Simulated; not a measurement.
# Br6Sm2GeI2, PBE: a self-consistent calculation at fixed positions

Program: an electronic-structure code (development build), plane waves with its own PAW datasets. The cell is a stack of two films. It was generated, and needn't be a real material.

## Input

Lengths are in Å, energies in eV and positions fractional. Keys for the starting density, mixing and convergence are left out.

```yaml
crystal:
  lattice:
    - [7.104414, -0.005542, -0.029517]
    - [0.00322, -4.109013, -0.00235]
    - [-0.045506, 0.006237, 10.952515]
  atoms:
    - { symbol: Br, position: [0.251097, 0.056661, 0.596344] }
    - { symbol: Br, position: [0.526167, 0.557387, 0.127967] }
    - { symbol: Br, position: [0.170099, 0.037718, 0.07276] }
    - { symbol: Br, position: [0.573387, 0.580542, 0.486091] }
    - { symbol: Br, position: [0.808864, 0.080528, 0.287617] }
    - { symbol: Br, position: [0.144855, 0.556277, 0.340385] }
    - { symbol: Sm, position: [0.42703, 0.064136, 0.324656] }
    - { symbol: Sm, position: [0.921095, 0.57803, 0.100609] }
    - { symbol: Ge, position: [0.525188, 0.750104, 0.75973] }
    - { symbol: I, position: [0.770299, 0.243766, 0.852759] }
    - { symbol: I, position: [0.264581, 0.75298, 0.940242] }
kpoints:
  mp_grid: { grid: [3, 5, 2], shift: [0.5, 0.5, 0.5] }
magnetization:
  spin_polarized: false
scf:
  occupations: { method: fermi_dirac }
  lower_state_search: "off"
hamiltonian:
  pseudopotentials: { kind: paw }
  xc: pbe
basis:
  ecutwfc: 420
```

## Result

- Free energy: -52503.8596 eV per cell, -4773.0781 eV per atom (its zero depends on the PAW datasets)
- Energy extrapolated to zero smearing: -52503.0377 eV per cell
- Valence electrons: 122
- k-points at the start of the run: 15
- Spin: not polarised

Electrons near each atom are the smooth valence density's integral over a sphere (radii in Å: Br 1.40, Sm 1.40, Ge 1.40, I 1.40). The spheres may overlap, only waves up to 11 Å⁻¹ are summed, and the values aren't ionic charges.

| Atom | Electrons |
|---|---|
| Br 1 | 6.00 |
| Br 2 | 6.24 |
| Br 3 | 7.01 |
| Br 4 | 6.12 |
| Br 5 | 6.18 |
| Br 6 | 6.16 |
| Sm 7 | 13.72 |
| Sm 8 | 13.85 |
| Ge 9 | 12.51 |
| I 10 | 15.10 |
| I 11 | 15.75 |

Long-wave Fourier components of the smooth valence density, as its integral over the cell times exp(-iG·r), in electrons:

| h k l | d, Å | Re | Im |
|---|---|---|---|
| 0 0 1 | 10.952 | 24.2 | -6.28 |
| 1 0 0 | 7.104 | -14.9 | -4.22 |
| 1 0 -1 | 5.983 | 21.4 | 11.8 |
| 1 0 1 | 5.938 | 8.78 | -6.34 |
| 0 0 2 | 5.476 | -6.13 | 16.4 |
| 1 0 -2 | 4.355 | 13.9 | -1.20 |
| 1 0 2 | 4.320 | 13.2 | -27.3 |
| 0 1 0 | 4.109 | 1.07 | 12.5 |
| 0 1 -1 | 3.849 | -3.69 | 8.84 |
| 0 1 1 | 3.846 | -14.4 | 10.2 |
| 0 0 3 | 3.651 | 0.30 | -4.62 |
| 1 1 0 | 3.559 | 8.02 | -19.1 |
| 1 -1 0 | 3.554 | -25.8 | -2.55 |
| 2 0 0 | 3.552 | -4.42 | 9.71 |

This state isn't known to be the ground state.
